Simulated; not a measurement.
# Cs2Ni2Cl6, PBE +U: a self-consistent calculation at fixed positions

Program: an electronic-structure code (development build), plane waves with its own PAW datasets. The cell is a slab in vacuum. It was generated, and needn't be a real material.

## Input

Lengths are in Å, energies in eV and positions fractional. Keys for the starting density, mixing and convergence are left out.

```yaml
crystal:
  lattice:
    - [7.110172, 0.0, 0.0]
    - [3.64311, 5.95103, 0.0]
    - [0.0, 0.0, 21.23740788]
  atoms:
    - { symbol: Cs, position: [0.35014, 0.330506, 0.41277832] }
    - { symbol: Cs, position: [0.6861, 0.689931, 0.51896303] }
    - { symbol: Ni, position: [0.035021, 0.01573, 0.46491553], spin: 2.0 }
    - { symbol: Ni, position: [0.022302, 0.009503, 0.59976283], spin: -2.0 }
    - { symbol: Cl, position: [0.161434, 0.180523, 0.54129529] }
    - { symbol: Cl, position: [0.822206, 0.29604, 0.40868185] }
    - { symbol: Cl, position: [0.698746, 0.179756, 0.53216595] }
    - { symbol: Cl, position: [0.819246, 0.882859, 0.40023717] }
    - { symbol: Cl, position: [0.115076, 0.700024, 0.54197613] }
    - { symbol: Cl, position: [0.318857, 0.846936, 0.40197137] }
kpoints:
  mp_grid: { grid: [3, 3, 1], shift: [0.5, 0.5, 0.0] }
magnetization:
  spin_polarized: true
scf:
  occupations: { method: fermi_dirac }
hamiltonian:
  pseudopotentials: { kind: paw }
  xc: pbe
  hubbard: { projectors: atomic, sites: [{ species: Ni, l: d, u_eff: 6.12 }] }
efield:
  axis: 3
  dipole_correction: true
basis:
  ecutwfc: 420
```

## Result

- Free energy: -29503.3549 eV per cell, -2950.3355 eV per atom (its zero depends on the PAW datasets)
- Energy extrapolated to zero smearing: -29503.2848 eV per cell
- Valence electrons: 96
- k-points at the start of the run: 5
- Spin: collinear
- Total spin moment of the cell: about 0.0 μB

Electrons near each atom are the smooth valence density's integral over a sphere (radii in Å: Cs 1.40, Ni 1.38, Cl 1.28). The spheres may overlap, only waves up to 11 Å⁻¹ are summed, and the values aren't ionic charges. The spin moments are the program's own, from other spheres that don't overlap.

| Atom | Electrons | Spin moment, μB |
|---|---|---|
| Cs 1 | 6.70 | 0.00 |
| Cs 2 | 6.72 | 0.00 |
| Ni 3 | 17.57 | 1.49 |
| Ni 4 | 17.25 | -1.15 |
| Cl 5 | 6.27 | 0.02 |
| Cl 6 | 6.27 | -0.07 |
| Cl 7 | 6.23 | -0.03 |
| Cl 8 | 6.15 | -0.13 |
| Cl 9 | 6.24 | -0.04 |
| Cl 10 | 6.26 | 0.01 |

Long-wave Fourier components of the smooth valence density, as its integral over the cell times exp(-iG·r), in electrons:

| h k l | d, Å | Re | Im |
|---|---|---|---|
| 0 0 1 | 21.237 | -85.3 | -3.91 |
| 0 0 2 | 10.619 | 57.6 | 5.62 |
| 0 0 3 | 7.079 | -23.8 | -4.55 |
| 1 1 0 | 6.144 | 33.5 | -5.98 |
| 1 0 0 | 6.064 | 34.3 | -3.10 |
| 0 1 0 | 5.951 | 36.5 | -4.11 |
| 1 1 1 | 5.902 | -27.8 | 10.1 |
| 1 1 -1 | 5.902 | -30.8 | 1.22 |
| 1 0 1 | 5.831 | -29.2 | 10.3 |
| 1 0 -1 | 5.831 | -31.8 | -5.17 |
| 0 1 1 | 5.730 | -32.3 | 8.04 |
| 0 1 -1 | 5.730 | -31.8 | -0.56 |
| 1 1 2 | 5.318 | 16.7 | -10.7 |
| 1 1 -2 | 5.318 | 20.5 | 1.30 |

This state isn't known to be the ground state.
